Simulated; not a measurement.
# Au4Y8, PBE: a self-consistent calculation at fixed positions

Program: an electronic-structure code (development build), plane waves with its own PAW datasets. The cell is a slab in vacuum. It was generated, and needn't be a real material.

## Input

Lengths are in Å, energies in eV and positions fractional. Keys for the starting density, mixing and convergence are left out.

```yaml
crystal:
  lattice:
    - [5.232405, 0.0, 0.0]
    - [0.352642, -6.984445, 0.0]
    - [0.0, 0.0, 24.52797053]
  atoms:
    - { symbol: Au, position: [0.299765, 0.242315, 0.47027277] }
    - { symbol: Au, position: [0.814746, 0.251013, 0.64955191] }
    - { symbol: Au, position: [0.248046, 0.751353, 0.35109609] }
    - { symbol: Au, position: [0.799985, 0.752005, 0.53781866] }
    - { symbol: "Y", position: [0.254545, 0.15455, 0.34654314] }
    - { symbol: "Y", position: [0.783333, 0.353551, 0.52513383] }
    - { symbol: "Y", position: [0.280012, 0.633239, 0.46658948] }
    - { symbol: "Y", position: [0.823505, 0.851964, 0.65345686] }
    - { symbol: "Y", position: [0.273057, 0.020042, 0.56195947] }
    - { symbol: "Y", position: [0.775425, 0.486746, 0.37639293] }
    - { symbol: "Y", position: [0.303885, 0.522088, 0.62152071] }
    - { symbol: "Y", position: [0.784335, 0.993108, 0.43738688] }
kpoints:
  mp_grid: { grid: [4, 3, 1], shift: [0.0, 0.5, 0.0] }
magnetization:
  spin_polarized: false
scf:
  occupations: { method: fermi_dirac }
  lower_state_search: "off"
hamiltonian:
  pseudopotentials: { kind: paw }
  xc: pbe
efield:
  axis: 3
  dipole_correction: true
basis:
  ecutwfc: 420
```

## Result

- Free energy: -83388.1708 eV per cell, -6949.0142 eV per atom (its zero depends on the PAW datasets)
- Energy extrapolated to zero smearing: -83387.9195 eV per cell
- Valence electrons: 164
- k-points at the start of the run: 7
- Spin: not polarised

Electrons near each atom are the smooth valence density's integral over a sphere (radii in Å: Au 1.40, Y 1.40). The spheres may overlap, only waves up to 11 Å⁻¹ are summed, and the values aren't ionic charges.

| Atom | Electrons |
|---|---|
| Au 1 | 17.96 |
| Au 2 | 17.76 |
| Au 3 | 17.78 |
| Au 4 | 17.87 |
| Y 5 | 8.79 |
| Y 6 | 8.88 |
| Y 7 | 8.87 |
| Y 8 | 8.82 |
| Y 9 | 8.81 |
| Y 10 | 8.74 |
| Y 11 | 8.71 |
| Y 12 | 8.77 |

Long-wave Fourier components of the smooth valence density, as its integral over the cell times exp(-iG·r), in electrons:

| h k l | d, Å | Re | Im |
|---|---|---|---|
| 0 0 1 | 24.528 | -129 | 0.28 |
| 0 0 2 | 12.264 | 50.1 | -0.58 |
| 0 0 3 | 8.176 | 12.9 | 0.88 |
| 0 1 0 | 6.984 | 0.02 | -0.95 |
| 0 1 1 | 6.717 | 10.8 | 1.52 |
| 0 1 -1 | 6.717 | -9.69 | 0.68 |
| 0 0 4 | 6.132 | -23.5 | -1.14 |
| 0 1 2 | 6.069 | -9.97 | -2.21 |
| 0 1 -2 | 6.069 | 7.58 | -1.06 |
| 0 1 3 | 5.311 | -5.67 | 3.08 |
| 0 1 -3 | 5.311 | 6.08 | 2.19 |
| 1 0 0 | 5.226 | 9.33 | -1.91 |
| 1 0 1 | 5.111 | -34.9 | 8.15 |
| 1 0 -1 | 5.111 | 24.0 | -5.50 |

This state isn't known to be the ground state.
